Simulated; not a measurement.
# N2Pb2O8, r2SCAN: a self-consistent calculation at fixed positions

Program: an electronic-structure code (development build), plane waves with its own PAW datasets. The cell is a known structure type with other elements put in, at an estimated volume. It was generated, and needn't be a real material.

## Input

Lengths are in Å, energies in eV and positions fractional. Keys for the starting density, mixing and convergence are left out.

```yaml
crystal:
  lattice:
    - [0.0, 5.241616, 0.0]
    - [5.241616, 0.0, 0.0]
    - [2.620808, 2.620808, -5.687195]
  atoms:
    - { symbol: "N", position: [0.875, 0.625, 0.75] }
    - { symbol: "N", position: [0.125, 0.375, 0.25] }
    - { symbol: Pb, position: [0.375, 0.125, 0.75] }
    - { symbol: Pb, position: [0.625, 0.875, 0.25] }
    - { symbol: O, position: [0.21999, 0.36066, 0.58272] }
    - { symbol: O, position: [0.86066, 0.19729, 0.08272] }
    - { symbol: O, position: [0.69729, 0.05662, 0.58272] }
    - { symbol: O, position: [0.55662, 0.71999, 0.08272] }
    - { symbol: O, position: [0.78001, 0.63934, 0.41728] }
    - { symbol: O, position: [0.13934, 0.80271, 0.91728] }
    - { symbol: O, position: [0.30271, 0.94338, 0.41728] }
    - { symbol: O, position: [0.44338, 0.28001, 0.91728] }
kpoints:
  mp_grid: { grid: [4, 4, 3], shift: [0.0, 0.0, 0.0] }
magnetization:
  spin_polarized: false
scf:
  occupations: { method: cold, width: 0.1628 }
  lower_state_search: "off"
hamiltonian:
  pseudopotentials: { kind: paw }
  xc: r2scan
basis:
  ecutwfc: 500
```

## Result

- Free energy: -29108.2583 eV per cell, -2425.6882 eV per atom (its zero depends on the PAW datasets)
- Energy extrapolated to zero smearing: -29108.2548 eV per cell
- Valence electrons: 86
- k-points at the start of the run: 26
- Spin: not polarised

Electrons near each atom are the smooth valence density's integral over a sphere (radii in Å: N 1.02, Pb 1.40, O 0.95). The spheres may overlap, only waves up to 11 Å⁻¹ are summed, and the values aren't ionic charges.

| Atom | Electrons |
|---|---|
| N 1 | 3.81 |
| N 2 | 3.81 |
| Pb 3 | 14.20 |
| Pb 4 | 14.20 |
| O 5 | 5.63 |
| O 6 | 5.63 |
| O 7 | 5.63 |
| O 8 | 5.63 |
| O 9 | 5.63 |
| O 10 | 5.63 |
| O 11 | 5.63 |
| O 12 | 5.63 |

Long-wave Fourier components of the smooth valence density, as its integral over the cell times exp(-iG·r), in electrons:

| h k l | d, Å | Re | Im |
|---|---|---|---|
| 0 1 0 | 4.761 | 13.5 | 0.00 |
| 1 0 0 | 4.761 | -13.5 | 0.00 |
| 0 1 1 | 4.761 | 13.5 | 0.00 |
| 1 0 1 | 4.761 | 13.5 | 0.00 |
| 1 1 0 | 3.105 | -22.0 | 0.00 |
| 1 1 2 | 3.105 | 22.0 | 0.00 |
| 1 -1 1 | 3.105 | 22.0 | 0.00 |
| 1 -1 -1 | 3.105 | -22.0 | 0.00 |
| 0 1 -1 | 3.072 | -12.8 | 0.00 |
| 1 0 -1 | 3.072 | -12.8 | 0.00 |
| 0 1 2 | 3.072 | -12.8 | 0.00 |
| 1 0 2 | 3.072 | 12.8 | 0.00 |
| 0 0 2 | 2.844 | -2.45 | 0.00 |
| 0 2 1 | 2.621 | -3.06 | 0.00 |

This state isn't known to be the ground state.
